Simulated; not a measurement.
# Ba6Mn2O2, LDA +U: a self-consistent calculation at fixed positions

Program: an electronic-structure code (development build), plane waves with its own PAW datasets. The cell is a known structure type with other elements put in, at an estimated volume. It was generated, and needn't be a real material.

## Input

Lengths are in Å, energies in eV and positions fractional. Keys for the starting density, mixing and convergence are left out.

```yaml
crystal:
  lattice:
    - [5.32180159, 0.0, 5.32180159]
    - [0.0, 5.32180159, 0.0]
    - [5.32180159, 0.0, -5.32180159]
  atoms:
    - { symbol: Ba, position: [0.25, 0.0, 0.25] }
    - { symbol: Ba, position: [0.75, 0.0, 0.75] }
    - { symbol: Ba, position: [0.0, 0.5, 0.0] }
    - { symbol: Ba, position: [0.5, 0.5, 0.5] }
    - { symbol: Ba, position: [0.25, 0.0, 0.75] }
    - { symbol: Ba, position: [0.75, 0.0, 0.25] }
    - { symbol: Mn, position: [0.0, 0.5, 0.5], spin: 4.5 }
    - { symbol: Mn, position: [0.5, 0.5, 0.0], spin: -4.5 }
    - { symbol: O, position: [0.0, 0.0, 0.0] }
    - { symbol: O, position: [0.5, 0.0, 0.5] }
kpoints:
  mp_grid: { grid: [3, 4, 3], shift: [0.5, 0.5, 0.5] }
magnetization:
  spin_polarized: true
scf:
  occupations: { method: fermi_dirac }
hamiltonian:
  pseudopotentials: { kind: paw }
  xc: lda
  hubbard:
    projectors: all-electron-ortho-atomic
    sites:
      - { species: Mn, l: d, u_eff: 2.51 }
      - { species: O, l: p, u_eff: 0.0 }
    v: [{ species: [Mn, O], l: [d, p], v: 1.34, r_cut: 5.531 }]
basis:
  ecutwfc: 420
```

## Result

- Free energy: -43470.6883 eV per cell, -4347.0688 eV per atom (its zero depends on the PAW datasets)
- Energy extrapolated to zero smearing: -43470.5105 eV per cell
- Valence electrons: 102
- k-points at the start of the run: 6
- Spin: collinear
- Total spin moment of the cell: about 0.0 μB

Electrons near each atom are the smooth valence density's integral over a sphere (radii in Å: Ba 1.40, Mn 1.40, O 0.95). The spheres may overlap, only waves up to 11 Å⁻¹ are summed, and the values aren't ionic charges. The spin moments are the program's own, from other spheres that don't overlap.

| Atom | Electrons | Spin moment, μB |
|---|---|---|
| Ba 1 | 7.43 | 0.00 |
| Ba 2 | 7.43 | 0.00 |
| Ba 3 | 7.43 | 0.00 |
| Ba 4 | 7.43 | 0.00 |
| Ba 5 | 7.43 | 0.00 |
| Ba 6 | 7.43 | 0.00 |
| Mn 7 | 13.75 | 4.87 |
| Mn 8 | 13.75 | -4.87 |
| O 9 | 5.61 | 0.00 |
| O 10 | 5.61 | 0.00 |

Long-wave Fourier components of the smooth valence density, as its integral over the cell times exp(-iG·r), in electrons:

| h k l | d, Å | Re | Im |
|---|---|---|---|
| 0 1 0 | 5.322 | -1.47 | 0.00 |
| 1 0 1 | 5.322 | -1.50 | 0.00 |
| 1 0 -1 | 5.322 | -1.50 | 0.00 |
| 0 0 2 | 3.763 | 23.7 | 0.00 |
| 1 1 1 | 3.763 | 23.7 | 0.00 |
| 1 1 -1 | 3.763 | 23.7 | 0.00 |
| 1 -1 1 | 3.763 | 23.7 | 0.00 |
| 1 -1 -1 | 3.763 | 23.7 | 0.00 |
| 2 0 0 | 3.763 | 23.7 | 0.00 |
| 0 1 2 | 3.072 | -32.7 | 0.00 |
| 0 1 -2 | 3.072 | -32.7 | 0.00 |
| 2 1 0 | 3.072 | -32.7 | 0.00 |
| 2 -1 0 | 3.072 | -32.7 | 0.00 |
| 0 2 0 | 2.661 | 43.5 | 0.00 |

This state isn't known to be the ground state.
